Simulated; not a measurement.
# Na2F4H2Si2DyRh3, PBE: a self-consistent calculation at fixed positions

Program: an electronic-structure code (development build), plane waves with its own PAW datasets. The cell is a stack of two films. It was generated, and needn't be a real material.

## Input

Lengths are in Å, energies in eV and positions fractional. Keys for the starting density, mixing and convergence are left out.

```yaml
crystal:
  lattice:
    - [3.50241, -0.026633, -0.002274]
    - [0.040229, -5.448483, 0.141325]
    - [-0.0067, -0.275689, 10.4487]
  atoms:
    - { symbol: Na, position: [0.297587, 0.024443, 0.134339] }
    - { symbol: Na, position: [0.745982, 0.258196, 0.393106] }
    - { symbol: F, position: [0.75445, 0.306372, 0.161615] }
    - { symbol: F, position: [0.261949, 0.559338, 0.435957] }
    - { symbol: F, position: [0.769878, 0.730841, 0.091086] }
    - { symbol: F, position: [0.273509, 0.982114, 0.328006] }
    - { symbol: H, position: [0.752453, 0.537285, 0.129804] }
    - { symbol: H, position: [0.270795, 0.74808, 0.38847] }
    - { symbol: Si, position: [0.59184, 0.201685, 0.605173] }
    - { symbol: Si, position: [0.622602, 0.716053, 0.76581] }
    - { symbol: Dy, position: [0.564224, 0.223626, 0.923376] }
    - { symbol: Rh, position: [0.110021, 0.47992, 0.690054] }
    - { symbol: Rh, position: [0.035945, 0.000659, 0.670749] }
    - { symbol: Rh, position: [0.090961, 0.730779, 0.922135] }
kpoints:
  mp_grid: { grid: [5, 4, 2], shift: [0.0, 0.5, 0.5] }
magnetization:
  spin_polarized: false
scf:
  occupations: { method: fermi_dirac }
  lower_state_search: "off"
hamiltonian:
  pseudopotentials: { kind: paw }
  xc: pbe
basis:
  ecutwfc: 420
```

## Result

- Free energy: -37324.0719 eV per cell, -2666.0051 eV per atom (its zero depends on the PAW datasets)
- Energy extrapolated to zero smearing: -37323.6229 eV per cell
- Valence electrons: 127
- k-points at the start of the run: 20
- Spin: not polarised

Electrons near each atom are the smooth valence density's integral over a sphere (radii in Å: Na 1.40, F 0.96, H 0.66, Si 1.40, Dy 1.40, Rh 1.40). The spheres may overlap, only waves up to 11 Å⁻¹ are summed, and the values aren't ionic charges.

| Atom | Electrons |
|---|---|
| Na 1 | 8.61 |
| Na 2 | 8.44 |
| F 3 | 6.73 |
| F 4 | 6.74 |
| F 5 | 6.79 |
| F 6 | 6.72 |
| H 7 | 0.80 |
| H 8 | 0.73 |
| Si 9 | 4.32 |
| Si 10 | 4.03 |
| Dy 11 | 17.92 |
| Rh 12 | 16.52 |
| Rh 13 | 16.81 |
| Rh 14 | 16.40 |

Long-wave Fourier components of the smooth valence density, as its integral over the cell times exp(-iG·r), in electrons:

| h k l | d, Å | Re | Im |
|---|---|---|---|
| 0 0 1 | 10.438 | 13.6 | 20.5 |
| 0 1 0 | 5.442 | 5.55 | -8.72 |
| 0 0 2 | 5.219 | -1.21 | 0.10 |
| 0 1 1 | 4.933 | 0.58 | -0.88 |
| 0 1 -1 | 4.726 | 7.76 | 11.5 |
| 0 1 2 | 3.869 | -2.28 | -2.77 |
| 0 1 -2 | 3.672 | -6.19 | 7.92 |
| 1 0 0 | 3.502 | 13.2 | -9.17 |
| 0 0 3 | 3.479 | 20.0 | -2.48 |
| 1 0 -1 | 3.322 | -18.2 | -8.34 |
| 1 0 1 | 3.318 | -1.80 | 26.7 |
| 0 1 3 | 3.004 | 9.17 | 7.91 |
| 1 1 0 | 2.965 | 14.6 | 15.9 |
| 1 -1 0 | 2.925 | -21.0 | -23.7 |

This state isn't known to be the ground state.
